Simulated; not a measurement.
# Ce2Pd4Si4, PBE +U: a self-consistent calculation at fixed positions

Program: an electronic-structure code (development build), plane waves with its own PAW datasets. The cell is a known structure type with other elements put in, at an estimated volume. It was generated, and needn't be a real material.

## Input

Lengths are in Å, energies in eV and positions fractional. Keys for the starting density, mixing and convergence are left out.

```yaml
crystal:
  lattice:
    - [4.17841926, 4.17841926, 0.0]
    - [-4.17841926, 4.17841926, 0.0]
    - [2.08920963, 2.08920963, -5.03796193]
  atoms:
    - { symbol: Ce, position: [0.0, 0.0, 0.0], spin: 1.0 }
    - { symbol: Ce, position: [0.5, 0.5, 0.0], spin: -1.0 }
    - { symbol: Pd, position: [0.0, 0.75, 0.5], spin: 1.0 }
    - { symbol: Pd, position: [0.5, 0.25, 0.5], spin: -1.0 }
    - { symbol: Pd, position: [0.0, 0.25, 0.5], spin: 1.0 }
    - { symbol: Pd, position: [0.5, 0.75, 0.5], spin: -1.0 }
    - { symbol: Si, position: [0.375, 0.0, 0.25] }
    - { symbol: Si, position: [0.875, 0.5, 0.25] }
    - { symbol: Si, position: [0.125, 0.5, 0.75] }
    - { symbol: Si, position: [0.625, 0.0, 0.75] }
kpoints:
  mp_grid: { grid: [4, 3, 4], shift: [0.0, 0.0, 0.5] }
magnetization:
  spin_polarized: true
scf:
  occupations: { method: fermi_dirac, width: 0.0482 }
hamiltonian:
  pseudopotentials: { kind: paw }
  xc: pbe
  hubbard:
    projectors: all-electron-ortho-atomic
    sites: [{ species: Ce, l: f, u_eff: 2.04 }]
basis:
  ecutwfc: 420
```

## Result

- Free energy: -43593.7566 eV per cell, -4359.3757 eV per atom (its zero depends on the PAW datasets)
- Energy extrapolated to zero smearing: -43593.7364 eV per cell
- Valence electrons: 112
- k-points at the start of the run: 24 (the crystal's symmetry wasn't imposed)
- Spin: collinear
- Total spin moment of the cell: about 0.0 μB

Electrons near each atom are the smooth valence density's integral over a sphere (radii in Å: Ce 1.40, Pd 1.40, Si 1.40). The spheres may overlap, only waves up to 11 Å⁻¹ are summed, and the values aren't ionic charges. The spin moments are the program's own, from other spheres that don't overlap.

| Atom | Electrons | Spin moment, μB |
|---|---|---|
| Ce 1 | 9.32 | 0.95 |
| Ce 2 | 9.32 | -0.95 |
| Pd 3 | 17.59 | 0.00 |
| Pd 4 | 17.59 | 0.00 |
| Pd 5 | 17.59 | 0.00 |
| Pd 6 | 17.59 | 0.00 |
| Si 7 | 3.66 | 0.00 |
| Si 8 | 3.66 | 0.00 |
| Si 9 | 3.66 | 0.00 |
| Si 10 | 3.66 | 0.00 |

Long-wave Fourier components of the smooth valence density, as its integral over the cell times exp(-iG·r), in electrons:

| h k l | d, Å | Re | Im |
|---|---|---|---|
| 0 0 1 | 5.038 | -44.5 | 0.00 |
| 1 1 0 | 3.860 | 7.68 | 0.00 |
| 1 1 1 | 3.860 | 7.68 | 0.00 |
| 1 -1 0 | 3.860 | 7.67 | 0.00 |
| 1 -1 1 | 3.860 | 7.67 | 0.00 |
| 0 2 0 | 2.955 | -33.1 | 0.00 |
| 2 0 1 | 2.955 | -33.2 | 0.00 |
| 1 1 2 | 2.618 | 8.82 | 0.00 |
| 1 1 -1 | 2.618 | 8.82 | 0.00 |
| 1 -1 2 | 2.618 | 8.84 | 0.00 |
| 1 -1 -1 | 2.618 | 8.84 | 0.00 |
| 0 2 1 | 2.549 | 46.6 | 0.00 |
| 0 2 -1 | 2.549 | 46.6 | 0.00 |
| 2 0 0 | 2.549 | 46.7 | 0.00 |

This state isn't known to be the ground state. An open f shell has many self-consistent states, and a run often ends in a higher one.
